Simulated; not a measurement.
# Ru4Th2, r2SCAN: a self-consistent calculation at fixed positions

Program: an electronic-structure code (development build), plane waves with its own PAW datasets. The cell is a known structure type with other elements put in, at an estimated volume. It was generated, and needn't be a real material.

## Input

Lengths are in Å, energies in eV and positions fractional. Keys for the starting density, mixing and convergence are left out.

```yaml
crystal:
  lattice:
    - [0.0, 3.834083, 3.834083]
    - [3.834083, 0.0, 3.834083]
    - [3.834083, 3.834083, 0.0]
  atoms:
    - { symbol: Ru, position: [0.625, 0.625, 0.625] }
    - { symbol: Ru, position: [0.125, 0.625, 0.625] }
    - { symbol: Ru, position: [0.625, 0.625, 0.125] }
    - { symbol: Ru, position: [0.625, 0.125, 0.625] }
    - { symbol: Th, position: [0.0, 0.0, 0.0] }
    - { symbol: Th, position: [0.25, 0.25, 0.25] }
kpoints:
  mp_grid: { grid: [4, 4, 4], shift: [0.0, 0.0, 0.0] }
magnetization:
  spin_polarized: false
scf:
  occupations: { method: fermi_dirac }
  lower_state_search: "off"
hamiltonian:
  pseudopotentials: { kind: paw }
  xc: r2scan
basis:
  ecutwfc: 500
```

## Result

- Free energy: -50053.8058 eV per cell, -8342.3010 eV per atom (its zero depends on the PAW datasets)
- Energy extrapolated to zero smearing: -50053.7061 eV per cell
- Valence electrons: 88
- k-points at the start of the run: 8
- Spin: not polarised

Electrons near each atom are the smooth valence density's integral over a sphere (radii in Å: Ru 1.40, Th 1.40). The spheres may overlap, only waves up to 11 Å⁻¹ are summed, and the values aren't ionic charges.

| Atom | Electrons |
|---|---|
| Ru 1 | 15.27 |
| Ru 2 | 15.27 |
| Ru 3 | 15.27 |
| Ru 4 | 15.27 |
| Th 5 | 8.69 |
| Th 6 | 8.69 |

Long-wave Fourier components of the smooth valence density, as its integral over the cell times exp(-iG·r), in electrons:

| h k l | d, Å | Re | Im |
|---|---|---|---|
| 0 0 1 | 4.427 | -10.9 | 10.9 |
| 0 1 0 | 4.427 | -10.9 | 10.9 |
| 1 0 0 | 4.427 | -10.9 | 10.9 |
| 1 1 1 | 4.427 | -10.9 | -10.9 |
| 0 1 -1 | 2.711 | 5.88 | 0.00 |
| 1 0 -1 | 2.711 | 5.88 | 0.00 |
| 1 1 2 | 2.711 | 5.88 | 0.00 |
| 1 2 1 | 2.711 | 5.88 | 0.00 |
| 1 -1 0 | 2.711 | 5.88 | 0.00 |
| 2 1 1 | 2.711 | 5.88 | 0.00 |
| 0 1 2 | 2.312 | 12.1 | 12.1 |
| 0 2 1 | 2.312 | 12.1 | 12.1 |
| 1 0 2 | 2.312 | 12.1 | 12.1 |
| 1 1 -1 | 2.312 | 12.1 | -12.1 |

This state isn't known to be the ground state.
